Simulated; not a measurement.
# Cr2S2, PBE +U: a self-consistent calculation at fixed positions

Program: an electronic-structure code (development build), plane waves with its own PAW datasets. The cell is a known structure type with other elements put in, at an estimated volume. It was generated, and needn't be a real material.

## Input

Lengths are in Å, energies in eV and positions fractional. Keys for the starting density, mixing and convergence are left out.

```yaml
crystal:
  lattice:
    - [5.1484012, 2.5742006, 2.5742006]
    - [2.5742006, 5.1484012, 2.5742006]
    - [2.5742006, 2.5742006, 5.1484012]
  atoms:
    - { symbol: Cr, position: [0.0, 0.0, 0.0], spin: 4.0 }
    - { symbol: Cr, position: [0.5, 0.5, 0.5], spin: 4.0 }
    - { symbol: S, position: [0.25, 0.25, 0.25] }
    - { symbol: S, position: [0.75, 0.75, 0.75] }
kpoints:
  mp_grid: { grid: [6, 6, 6], shift: [0.5, 0.5, 0.5] }
magnetization:
  spin_polarized: true
scf:
  occupations: { method: fermi_dirac, width: 0.0156 }
hamiltonian:
  pseudopotentials: { kind: paw }
  xc: pbe
  hubbard:
    projectors: all-electron-ortho-atomic
    sites: [{ species: Cr, l: d, u_eff: 6.28 }]
basis:
  ecutwfc: 420
```

## Result

- Free energy: -8556.6697 eV per cell, -2139.1674 eV per atom (its zero depends on the PAW datasets)
- Energy extrapolated to zero smearing: -8556.6692 eV per cell
- Valence electrons: 40
- k-points at the start of the run: 28
- Spin: collinear
- Total spin moment of the cell: about 8.0 μB

Electrons near each atom are the smooth valence density's integral over a sphere (radii in Å: Cr 1.40, S 1.32). The spheres may overlap, only waves up to 11 Å⁻¹ are summed, and the values aren't ionic charges. The spin moments are the program's own, from other spheres that don't overlap.

| Atom | Electrons | Spin moment, μB |
|---|---|---|
| Cr 1 | 13.07 | 3.82 |
| Cr 2 | 13.07 | 3.82 |
| S 3 | 5.44 | -0.30 |
| S 4 | 5.44 | -0.30 |

Long-wave Fourier components of the smooth valence density, as the integral over the cell of the density times exp(-iG·r), in electrons:

| h k l | d, Å | Re | Im |
|---|---|---|---|
| 0 1 1 | 2.972 | 13.5 | 0.00 |
| 1 0 1 | 2.972 | 13.5 | 0.00 |
| 1 1 0 | 2.972 | 13.5 | 0.00 |
| 2 2 2 | 2.972 | 13.5 | 0.00 |
| 1 1 2 | 2.574 | 20.8 | 0.00 |
| 1 2 1 | 2.574 | 20.8 | 0.00 |
| 2 1 1 | 2.574 | 20.8 | 0.00 |
| 0 1 -1 | 1.820 | 13.0 | 0.00 |
| 1 -1 0 | 1.820 | 13.0 | 0.00 |
| 1 0 -1 | 1.820 | 13.0 | 0.00 |
| 2 3 3 | 1.820 | 13.0 | 0.00 |
| 3 2 3 | 1.820 | 13.0 | 0.00 |
| 3 3 2 | 1.820 | 13.0 | 0.00 |
| 0 0 2 | 1.552 | 9.63 | 0.00 |

This state isn't known to be the ground state.
